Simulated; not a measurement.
# Sr2MoFeO6, a composed functional: a self-consistent calculation at fixed positions

Program: an electronic-structure code (development build), plane waves with its own PAW datasets. The cell is strained, with displaced atoms. It was generated, and needn't be a real material.

## Input

Lengths are in Å, energies in eV and positions fractional. Keys for the starting density, mixing and convergence are left out.

```yaml
crystal:
  lattice:
    - [0.008518, 5.56858, -0.009434]
    - [5.561352, 0.008518, 0.014073]
    - [2.77495, 2.795243, -3.946442]
  atoms:
    - { symbol: Sr, position: [0.757469, 0.246023, 0.50487] }
    - { symbol: Sr, position: [0.258404, 0.760709, 0.482941] }
    - { symbol: Mo, position: [0.549971, 0.495729, 0.976079] }
    - { symbol: Fe, position: [0.99111, 0.971043, 0.009017] }
    - { symbol: O, position: [0.218612, 0.228654, 0.516567] }
    - { symbol: O, position: [0.766144, 0.755605, 0.451823] }
    - { symbol: O, position: [0.282685, 0.236308, 0.98577] }
    - { symbol: O, position: [0.276233, 0.77654, 0.950636] }
    - { symbol: O, position: [0.698161, 0.7697, 0.021209] }
    - { symbol: O, position: [0.756592, 0.245979, 0.990274] }
kpoints:
  mp_grid: { grid: [2, 2, 3], shift: [0, 0, 0] }
magnetization:
  spin_polarized: false
scf:
  occupations: { method: fermi_dirac }
hamiltonian:
  pseudopotentials: { kind: paw }
  xc: { exchange: pbesol, correlation: pbesol, exx: { coeff: 0.321 } }
basis:
  ecutwfc: 420
```

## Result

The hybrid ran on the mesh above. Its free energy and density were then corrected to a 4×4×5 mesh, by adding the change that a PBEsol run showed between the two meshes.

- Free energy: -19792.5972 eV per cell, -1979.2597 eV per atom (its zero depends on the PAW datasets)
- Valence electrons: 86
- k-points at the start of the run: 8
- Spin: not polarised

Electrons near each atom are the smooth valence density's integral over a sphere (radii in Å: Sr 1.40, Mo 1.40, Fe 1.40, O 0.95). The spheres may overlap, only waves up to 11 Å⁻¹ are summed, and the values aren't ionic charges.

| Atom | Electrons |
|---|---|
| Sr 1 | 8.02 |
| Sr 2 | 8.03 |
| Mo 3 | 13.13 |
| Fe 4 | 16.93 |
| O 5 | 5.68 |
| O 6 | 5.77 |
| O 7 | 5.68 |
| O 8 | 5.71 |
| O 9 | 5.77 |
| O 10 | 5.80 |

Long-wave Fourier components of the smooth valence density, as the integral over the cell of the density times exp(-iG·r), in electrons:

| h k l | d, Å | Re | Im |
|---|---|---|---|
| 1 0 1 | 4.558 | 2.15 | 1.53 |
| 0 1 0 | 4.558 | 6.82 | 2.14 |
| 1 0 0 | 4.544 | 1.86 | 3.56 |
| 0 1 1 | 4.536 | 6.95 | 0.10 |
| 0 0 1 | 3.949 | 20.1 | 0.90 |
| 1 1 1 | 3.941 | 19.9 | 3.44 |
| 1 -1 0 | 3.929 | 19.0 | -3.32 |
| 1 -1 1 | 2.793 | 17.2 | -4.92 |
| 1 1 0 | 2.791 | 17.1 | -2.60 |
| 1 1 2 | 2.788 | 17.7 | 0.72 |
| 2 0 1 | 2.784 | 17.4 | -2.01 |
| 0 2 1 | 2.781 | 17.1 | 6.48 |
| 1 -1 -1 | 2.777 | 16.2 | -1.10 |
| 0 1 -1 | 2.384 | 2.55 | 2.80 |

This state isn't known to be the ground state. Spin polarisation was switched off, and a magnetic state may lie much lower.
